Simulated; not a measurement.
# NAu2O4Br, r2SCAN: a self-consistent calculation at fixed positions

Program: an electronic-structure code (development build), plane waves with its own PAW datasets. The cell is a known structure type with other elements put in, at an estimated volume. It was generated, and needn't be a real material.

## Input

Lengths are in Å, energies in eV and positions fractional. Keys for the starting density, mixing and convergence are left out.

```yaml
crystal:
  lattice:
    - [3.492127, 0.0, 0.0]
    - [0.0, 3.492127, 0.0]
    - [0.0, 0.0, 8.197051]
  atoms:
    - { symbol: "N", position: [0.0, 0.0, 0.0] }
    - { symbol: Au, position: [0.5, 0.5, 0.7242] }
    - { symbol: Au, position: [0.5, 0.5, 0.2758] }
    - { symbol: O, position: [0.5, 0.0, 0.839] }
    - { symbol: O, position: [0.0, 0.5, 0.839] }
    - { symbol: O, position: [0.5, 0.0, 0.161] }
    - { symbol: O, position: [0.0, 0.5, 0.161] }
    - { symbol: Br, position: [0.0, 0.0, 0.5] }
kpoints:
  mp_grid: { grid: [5, 5, 3], shift: [0.5, 0.5, 0.0] }
magnetization:
  spin_polarized: false
scf:
  occupations: { method: fermi_dirac }
  lower_state_search: "off"
hamiltonian:
  pseudopotentials: { kind: paw }
  xc: r2scan
basis:
  ecutwfc: 500
```

## Result

- Free energy: -31757.3527 eV per cell, -3969.6691 eV per atom (its zero depends on the PAW datasets)
- Energy extrapolated to zero smearing: -31757.2824 eV per cell
- Valence electrons: 74
- k-points at the start of the run: 12
- Spin: not polarised

Electrons near each atom are the smooth valence density's integral over a sphere (radii in Å: N 1.02, Au 1.40, O 0.95, Br 1.40). The spheres may overlap, only waves up to 11 Å⁻¹ are summed, and the values aren't ionic charges.

| Atom | Electrons |
|---|---|
| N 1 | 3.98 |
| Au 2 | 18.24 |
| Au 3 | 18.24 |
| O 4 | 5.56 |
| O 5 | 5.56 |
| O 6 | 5.56 |
| O 7 | 5.56 |
| Br 8 | 6.10 |

Long-wave Fourier components of the smooth valence density, as its integral over the cell times exp(-iG·r), in electrons:

| h k l | d, Å | Re | Im |
|---|---|---|---|
| 0 0 1 | 8.197 | 5.02 | 0.00 |
| 0 0 2 | 4.098 | -27.7 | 0.00 |
| 0 1 0 | 3.492 | -18.8 | 0.00 |
| 1 0 0 | 3.492 | -18.8 | 0.00 |
| 0 1 1 | 3.213 | 4.04 | 0.00 |
| 0 1 -1 | 3.213 | 4.04 | 0.00 |
| 1 0 1 | 3.213 | 4.04 | 0.00 |
| 1 0 -1 | 3.213 | 4.04 | 0.00 |
| 0 0 3 | 2.732 | -5.84 | 0.00 |
| 0 1 2 | 2.658 | 24.5 | 0.00 |
| 0 1 -2 | 2.658 | 24.5 | 0.00 |
| 1 0 2 | 2.658 | 24.5 | 0.00 |
| 1 0 -2 | 2.658 | 24.5 | 0.00 |
| 1 1 0 | 2.469 | 8.43 | 0.00 |

This state isn't known to be the ground state.
